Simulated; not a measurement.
# Al2Hf2Se2, r2SCAN: a self-consistent calculation at fixed positions

Program: an electronic-structure code (development build), plane waves with its own PAW datasets. The cell is a known structure type with other elements put in, at an estimated volume. It was generated, and needn't be a real material.

## Input

Lengths are in Å, energies in eV and positions fractional. Keys for the starting density, mixing and convergence are left out.

```yaml
crystal:
  lattice:
    - [3.690946, 0.0, 0.0]
    - [0.0, 3.690946, 0.0]
    - [0.0, 0.0, 8.118036]
  atoms:
    - { symbol: Al, position: [0.0, 0.0, 0.0] }
    - { symbol: Al, position: [0.5, 0.5, 0.0] }
    - { symbol: Hf, position: [0.0, 0.5, 0.275] }
    - { symbol: Hf, position: [0.5, 0.0, 0.725] }
    - { symbol: Se, position: [0.0, 0.5, 0.617] }
    - { symbol: Se, position: [0.5, 0.0, 0.383] }
kpoints:
  mp_grid: { grid: [5, 5, 3], shift: [0.5, 0.5, 0.5] }
magnetization:
  spin_polarized: false
scf:
  occupations: { method: fermi_dirac }
  lower_state_search: "off"
hamiltonian:
  pseudopotentials: { kind: paw }
  xc: r2scan
basis:
  ecutwfc: 500
```

## Result

- Free energy: -43508.1085 eV per cell, -7251.3514 eV per atom (its zero depends on the PAW datasets)
- Energy extrapolated to zero smearing: -43508.0621 eV per cell
- Valence electrons: 90
- k-points at the start of the run: 12
- Spin: not polarised

Electrons near each atom are the smooth valence density's integral over a sphere (radii in Å: Al 1.40, Hf 1.40, Se 1.40). The spheres may overlap, only waves up to 11 Å⁻¹ are summed, and the values aren't ionic charges.

| Atom | Electrons |
|---|---|
| Al 1 | 2.35 |
| Al 2 | 2.35 |
| Hf 3 | 23.98 |
| Hf 4 | 23.98 |
| Se 5 | 15.30 |
| Se 6 | 15.30 |

Long-wave Fourier components of the smooth valence density, as its integral over the cell times exp(-iG·r), in electrons:

| h k l | d, Å | Re | Im |
|---|---|---|---|
| 0 0 1 | 8.118 | -25.0 | 0.00 |
| 0 0 2 | 4.059 | -33.7 | 0.00 |
| 0 1 1 | 3.360 | 0.00 | 21.1 |
| 0 1 -1 | 3.360 | 0.00 | -21.1 |
| 1 0 1 | 3.360 | 0.00 | -21.1 |
| 1 0 -1 | 3.360 | 0.00 | 21.1 |
| 0 1 2 | 2.731 | 0.00 | 10.4 |
| 0 1 -2 | 2.731 | 0.00 | -10.4 |
| 1 0 2 | 2.731 | 0.00 | -10.4 |
| 1 0 -2 | 2.731 | 0.00 | 10.4 |
| 0 0 3 | 2.706 | 27.0 | 0.00 |
| 1 1 0 | 2.610 | -50.8 | 0.00 |
| 1 -1 0 | 2.610 | -50.8 | 0.00 |
| 1 1 1 | 2.485 | 19.1 | 0.00 |

This state isn't known to be the ground state.
